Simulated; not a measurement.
# BaAs2, PBE: a self-consistent calculation at fixed positions

Program: an electronic-structure code (development build), plane waves with its own PAW datasets. The cell is a known structure type with other elements put in, then strained and with its atoms displaced. It was generated, and needn't be a real material.

## Input

Lengths are in Å, energies in eV and positions fractional. Keys for the starting density, mixing and convergence are left out.

```yaml
crystal:
  lattice:
    - [2.270792, 3.919184, -0.003237]
    - [-2.243964, 3.903695, -0.002065]
    - [-0.001397, -0.00365, 5.358948]
  atoms:
    - { symbol: Ba, position: [0.955772, 0.049616, 0.537802] }
    - { symbol: As, position: [0.686466, 0.698816, 0.883157] }
    - { symbol: As, position: [0.361375, 0.380419, 0.076681] }
kpoints:
  mp_grid: { grid: [5, 5, 4], shift: [0.5, 0.5, 0.0] }
magnetization:
  spin_polarized: false
scf:
  occupations: { method: gaussian, width: 0.0154 }
  lower_state_search: "off"
hamiltonian:
  pseudopotentials: { kind: paw }
  xc: pbe
basis:
  ecutwfc: 420
```

## Result

- Free energy: -15663.2249 eV per cell, -5221.0750 eV per atom (its zero depends on the PAW datasets)
- Energy extrapolated to zero smearing: -15663.2247 eV per cell
- Valence electrons: 40
- k-points at the start of the run: 51
- Spin: not polarised

Electrons near each atom are the smooth valence density's integral over a sphere (radii in Å: Ba 1.40, As 1.40). The spheres may overlap, only waves up to 11 Å⁻¹ are summed, and the values aren't ionic charges.

| Atom | Electrons |
|---|---|
| Ba 1 | 7.38 |
| As 2 | 13.90 |
| As 3 | 13.79 |

Long-wave Fourier components of the smooth valence density, as its integral over the cell times exp(-iG·r), in electrons:

| h k l | d, Å | Re | Im |
|---|---|---|---|
| 0 0 1 | 5.359 | 14.7 | 4.33 |
| 1 0 0 | 3.922 | -7.20 | 3.26 |
| 1 1 0 | 3.911 | -4.31 | 3.77 |
| 0 1 0 | 3.899 | -7.41 | 1.59 |
| 1 0 -1 | 3.167 | -2.06 | -2.18 |
| 1 0 1 | 3.163 | -22.7 | 0.31 |
| 1 1 -1 | 3.161 | -19.3 | 8.35 |
| 1 1 1 | 3.157 | -0.44 | 0.10 |
| 0 1 -1 | 3.153 | -2.96 | 0.00 |
| 0 1 1 | 3.152 | -22.1 | 4.26 |
| 0 0 2 | 2.679 | 8.50 | 0.39 |
| 2 1 0 | 2.265 | 15.4 | -8.02 |
| 1 -1 0 | 2.257 | 17.4 | 2.49 |
| 1 2 0 | 2.251 | 14.3 | -10.2 |

This state isn't known to be the ground state.
